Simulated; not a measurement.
# Se4Ti2, HSE06: a self-consistent calculation at fixed positions

Program: an electronic-structure code (development build), plane waves with its own PAW datasets. The cell is a known structure type with other elements put in, at an estimated volume. It was generated, and needn't be a real material.

## Input

Lengths are in Å, energies in eV and positions fractional. Keys for the starting density, mixing and convergence are left out.

```yaml
crystal:
  lattice:
    - [5.587578, 0.0, 0.0]
    - [0.0, 5.587578, 0.0]
    - [0.0, 0.0, 3.692394]
  atoms:
    - { symbol: Se, position: [0.3018, 0.3018, 0.0] }
    - { symbol: Se, position: [0.1982, 0.8018, 0.5] }
    - { symbol: Se, position: [0.6982, 0.6982, 0.0] }
    - { symbol: Se, position: [0.8018, 0.1982, 0.5] }
    - { symbol: Ti, position: [0.0, 0.0, 0.0], spin: 1.0 }
    - { symbol: Ti, position: [0.5, 0.5, 0.5], spin: 1.0 }
kpoints:
  mp_grid: { grid: [3, 3, 5], shift: [0, 0, 0] }
magnetization:
  spin_polarized: true
scf:
  occupations: { method: fermi_dirac, width: 0.0308 }
hamiltonian:
  pseudopotentials: { kind: paw }
  xc: hse06
basis:
  ecutwfc: 420
```

## Result

- Free energy: -26885.1840 eV per cell, -4480.8640 eV per atom (its zero depends on the PAW datasets)
- Energy extrapolated to zero smearing: -26885.1836 eV per cell
- Valence electrons: 88
- k-points at the start of the run: 9
- Spin: collinear
- Total spin moment of the cell: about 0.1 μB

Electrons near each atom are the smooth valence density's integral over a sphere (radii in Å: Se 1.40, Ti 1.40). The spheres may overlap, only waves up to 11 Å⁻¹ are summed, and the values aren't ionic charges. The spin moments are the program's own, from other spheres that don't overlap.

| Atom | Electrons | Spin moment, μB |
|---|---|---|
| Se 1 | 15.32 | -0.01 |
| Se 2 | 15.32 | -0.01 |
| Se 3 | 15.32 | -0.01 |
| Se 4 | 15.32 | -0.01 |
| Ti 5 | 11.33 | 0.07 |
| Ti 6 | 11.33 | 0.07 |

Long-wave Fourier components of the smooth valence density, as its integral over the cell times exp(-iG·r), in electrons:

| h k l | d, Å | Re | Im |
|---|---|---|---|
| 1 1 0 | 3.951 | 22.4 | 0.00 |
| 1 -1 0 | 3.951 | 22.4 | 0.00 |
| 0 1 1 | 3.080 | 0.50 | 0.00 |
| 0 1 -1 | 3.080 | 0.50 | 0.00 |
| 1 0 1 | 3.080 | 0.50 | 0.00 |
| 1 0 -1 | 3.080 | 0.50 | 0.00 |
| 0 2 0 | 2.794 | -19.4 | 0.00 |
| 2 0 0 | 2.794 | -19.4 | 0.00 |
| 1 1 1 | 2.698 | -36.4 | 0.00 |
| 1 1 -1 | 2.698 | -36.4 | 0.00 |
| 1 -1 1 | 2.698 | 36.4 | 0.00 |
| 1 -1 -1 | 2.698 | 36.4 | 0.00 |
| 1 2 0 | 2.499 | 21.9 | 0.00 |
| 1 -2 0 | 2.499 | -21.9 | 0.00 |

This state isn't known to be the ground state.
